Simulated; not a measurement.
# Dy2Fe2Si4, PBE: a self-consistent calculation at fixed positions

Program: an electronic-structure code (development build), plane waves with its own PAW datasets. The cell is a known structure type with other elements put in, then strained and with its atoms displaced. It was generated, and needn't be a real material.

## Input

Lengths are in Å, energies in eV and positions fractional. Keys for the starting density, mixing and convergence are left out.

```yaml
crystal:
  lattice:
    - [4.047873, 0.010184, -0.000691]
    - [2.002807, -8.31168, 0.01083]
    - [0.000678, 0.005286, -3.972963]
  atoms:
    - { symbol: Dy, position: [0.11533, 0.791745, 0.755958] }
    - { symbol: Dy, position: [0.878924, 0.215799, 0.253162] }
    - { symbol: Fe, position: [0.756077, 0.505279, 0.749389] }
    - { symbol: Fe, position: [0.236282, 0.505514, 0.257333] }
    - { symbol: Si, position: [0.463336, 0.074615, 0.737097] }
    - { symbol: Si, position: [0.558332, 0.91922, 0.251934] }
    - { symbol: Si, position: [0.310082, 0.356038, 0.756648] }
    - { symbol: Si, position: [0.680988, 0.641186, 0.240101] }
kpoints:
  mp_grid: { grid: [5, 2, 5], shift: [0.5, 0.0, 0.0] }
magnetization:
  spin_polarized: false
scf:
  occupations: { method: fermi_dirac }
  lower_state_search: "off"
hamiltonian:
  pseudopotentials: { kind: paw }
  xc: pbe
basis:
  ecutwfc: 420
```

## Result

- Free energy: -32712.7013 eV per cell, -4089.0877 eV per atom (its zero depends on the PAW datasets)
- Energy extrapolated to zero smearing: -32711.8996 eV per cell
- Valence electrons: 88
- k-points at the start of the run: 26
- Spin: not polarised

Electrons near each atom are the smooth valence density's integral over a sphere (radii in Å: Dy 1.40, Fe 1.40, Si 1.40). The spheres may overlap, only waves up to 11 Å⁻¹ are summed, and the values aren't ionic charges.

| Atom | Electrons |
|---|---|
| Dy 1 | 17.94 |
| Dy 2 | 17.93 |
| Fe 3 | 16.04 |
| Fe 4 | 16.03 |
| Si 5 | 3.60 |
| Si 6 | 3.61 |
| Si 7 | 3.80 |
| Si 8 | 3.94 |

Long-wave Fourier components of the smooth valence density, as its integral over the cell times exp(-iG·r), in electrons:

| h k l | d, Å | Re | Im |
|---|---|---|---|
| 0 1 0 | 8.317 | -20.0 | 0.91 |
| 0 2 0 | 4.158 | 0.87 | -0.44 |
| 0 0 1 | 3.973 | -0.37 | 0.00 |
| 1 0 0 | 3.938 | 18.5 | 0.66 |
| 1 1 0 | 3.929 | 17.6 | -0.01 |
| 0 1 -1 | 3.589 | 23.8 | 0.16 |
| 0 1 1 | 3.581 | -22.9 | 1.55 |
| 1 -1 0 | 3.277 | -13.7 | -0.41 |
| 1 2 0 | 3.261 | -7.10 | 0.40 |
| 0 2 -1 | 2.876 | 10.7 | -0.18 |
| 0 2 1 | 2.869 | -12.3 | 0.99 |
| 1 0 1 | 2.798 | -3.41 | -0.19 |
| 1 0 -1 | 2.795 | 3.75 | 0.25 |
| 1 1 -1 | 2.794 | -6.50 | 0.06 |

This state isn't known to be the ground state.
